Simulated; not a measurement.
# Sr2SbTaO6, r2SCAN: a self-consistent calculation at fixed positions

Program: an electronic-structure code (development build), plane waves with its own PAW datasets. The cell is a known structure type with other elements put in, then strained and with its atoms displaced. It was generated, and needn't be a real material.

## Input

Lengths are in Å, energies in eV and positions fractional. Keys for the starting density, mixing and convergence are left out.

```yaml
crystal:
  lattice:
    - [-0.03111, 5.488563, 0.121078]
    - [5.471981, -0.03111, 0.063026]
    - [2.674592, 2.640657, -3.916309]
  atoms:
    - { symbol: Sr, position: [0.271284, 0.759016, 0.474015] }
    - { symbol: Sr, position: [0.761072, 0.252258, 0.487715] }
    - { symbol: Sb, position: [0.99858, 0.99719, 0.012591] }
    - { symbol: Ta, position: [0.491487, 0.500894, 0.020434] }
    - { symbol: O, position: [0.772635, 0.767126, 0.469251] }
    - { symbol: O, position: [0.232452, 0.23691, 0.541399] }
    - { symbol: O, position: [0.257882, 0.269241, 0.951321] }
    - { symbol: O, position: [0.257149, 0.787641, 0.958155] }
    - { symbol: O, position: [0.775915, 0.78628, 0.9551] }
    - { symbol: O, position: [0.786467, 0.271337, 0.946133] }
kpoints:
  mp_grid: { grid: [4, 4, 5], shift: [0.5, 0.5, 0.5] }
magnetization:
  spin_polarized: false
scf:
  occupations: { method: fermi_dirac }
  lower_state_search: "off"
hamiltonian:
  pseudopotentials: { kind: paw }
  xc: r2scan
basis:
  ecutwfc: 500
```

## Result

- Free energy: -26971.1622 eV per cell, -2697.1162 eV per atom (its zero depends on the PAW datasets)
- Energy extrapolated to zero smearing: -26971.0644 eV per cell
- Valence electrons: 84
- k-points at the start of the run: 40
- Spin: not polarised

Electrons near each atom are the smooth valence density's integral over a sphere (radii in Å: Sr 1.40, Sb 1.40, Ta 1.40, O 0.95). The spheres may overlap, only waves up to 11 Å⁻¹ are summed, and the values aren't ionic charges.

| Atom | Electrons |
|---|---|
| Sr 1 | 8.10 |
| Sr 2 | 8.10 |
| Sb 3 | 15.17 |
| Ta 4 | 11.76 |
| O 5 | 5.88 |
| O 6 | 5.88 |
| O 7 | 5.92 |
| O 8 | 5.92 |
| O 9 | 5.91 |
| O 10 | 5.87 |

Long-wave Fourier components of the smooth valence density, as its integral over the cell times exp(-iG·r), in electrons:

| h k l | d, Å | Re | Im |
|---|---|---|---|
| 1 0 0 | 4.621 | 4.50 | -0.61 |
| 0 1 0 | 4.567 | 4.38 | -0.03 |
| 0 1 1 | 4.469 | 5.41 | 0.71 |
| 1 0 1 | 4.435 | 4.22 | 0.14 |
| 0 0 1 | 4.005 | 16.5 | 3.02 |
| 1 -1 0 | 3.897 | 17.2 | 1.39 |
| 1 1 1 | 3.850 | 17.0 | -2.04 |
| 1 1 0 | 2.844 | 14.6 | -0.74 |
| 1 -1 -1 | 2.814 | 14.4 | 0.13 |
| 1 -1 1 | 2.772 | 14.0 | -0.30 |
| 2 0 1 | 2.742 | 13.9 | -2.81 |
| 0 2 1 | 2.735 | 13.8 | -0.21 |
| 1 1 2 | 2.712 | 13.5 | -0.90 |
| 1 0 -1 | 2.443 | 1.38 | -1.02 |

This state isn't known to be the ground state.
